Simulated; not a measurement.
# YAl2Ge2, PBE: a self-consistent calculation at fixed positions

Program: an electronic-structure code (development build), plane waves with its own PAW datasets. The cell is a known structure type with other elements put in, at an estimated volume. It was generated, and needn't be a real material.

## Input

Lengths are in Å, energies in eV and positions fractional. Keys for the starting density, mixing and convergence are left out.

```yaml
crystal:
  lattice:
    - [4.218193, 0.0, 0.0]
    - [-2.109097, 3.653067, 0.0]
    - [0.0, 0.0, 6.629869]
  atoms:
    - { symbol: "Y", position: [0.0, 0.0, 0.0] }
    - { symbol: Al, position: [0.3333, 0.6667, 0.6438] }
    - { symbol: Al, position: [0.6667, 0.3333, 0.3562] }
    - { symbol: Ge, position: [0.3333, 0.6667, 0.2585] }
    - { symbol: Ge, position: [0.6667, 0.3333, 0.7415] }
kpoints:
  mp_grid: { grid: [5, 5, 3], shift: [0.0, 0.0, 0.0] }
magnetization:
  spin_polarized: false
scf:
  occupations: { method: cold, width: 0.161 }
  lower_state_search: "off"
hamiltonian:
  pseudopotentials: { kind: paw }
  xc: pbe
basis:
  ecutwfc: 420
```

## Result

- Free energy: -13515.7912 eV per cell, -2703.1582 eV per atom (its zero depends on the PAW datasets)
- Energy extrapolated to zero smearing: -13515.7882 eV per cell
- Valence electrons: 45
- k-points at the start of the run: 24
- Spin: not polarised

Electrons near each atom are the smooth valence density's integral over a sphere (radii in Å: Y 1.40, Al 1.40, Ge 1.40). The spheres may overlap, only waves up to 11 Å⁻¹ are summed, and the values aren't ionic charges.

| Atom | Electrons |
|---|---|
| Y 1 | 8.88 |
| Al 2 | 2.22 |
| Al 3 | 2.22 |
| Ge 4 | 13.32 |
| Ge 5 | 13.32 |

Long-wave Fourier components of the smooth valence density, as its integral over the cell times exp(-iG·r), in electrons:

| h k l | d, Å | Re | Im |
|---|---|---|---|
| 0 0 1 | 6.630 | 5.09 | 0.00 |
| 0 1 0 | 3.653 | -5.32 | 0.00 |
| 1 0 0 | 3.653 | -5.32 | 0.00 |
| 1 -1 0 | 3.653 | -5.33 | 0.00 |
| 0 0 2 | 3.315 | -15.0 | 0.00 |
| 0 1 1 | 3.200 | 23.1 | 0.00 |
| 0 1 -1 | 3.200 | -10.1 | 0.00 |
| 1 0 1 | 3.200 | -10.1 | 0.00 |
| 1 0 -1 | 3.200 | 23.1 | 0.00 |
| 1 -1 1 | 3.200 | 23.1 | 0.00 |
| 1 -1 -1 | 3.200 | -10.1 | 0.00 |
| 0 1 2 | 2.455 | 11.0 | 0.00 |
| 0 1 -2 | 2.455 | 14.0 | 0.00 |
| 1 0 2 | 2.455 | 14.0 | 0.00 |

This state isn't known to be the ground state.
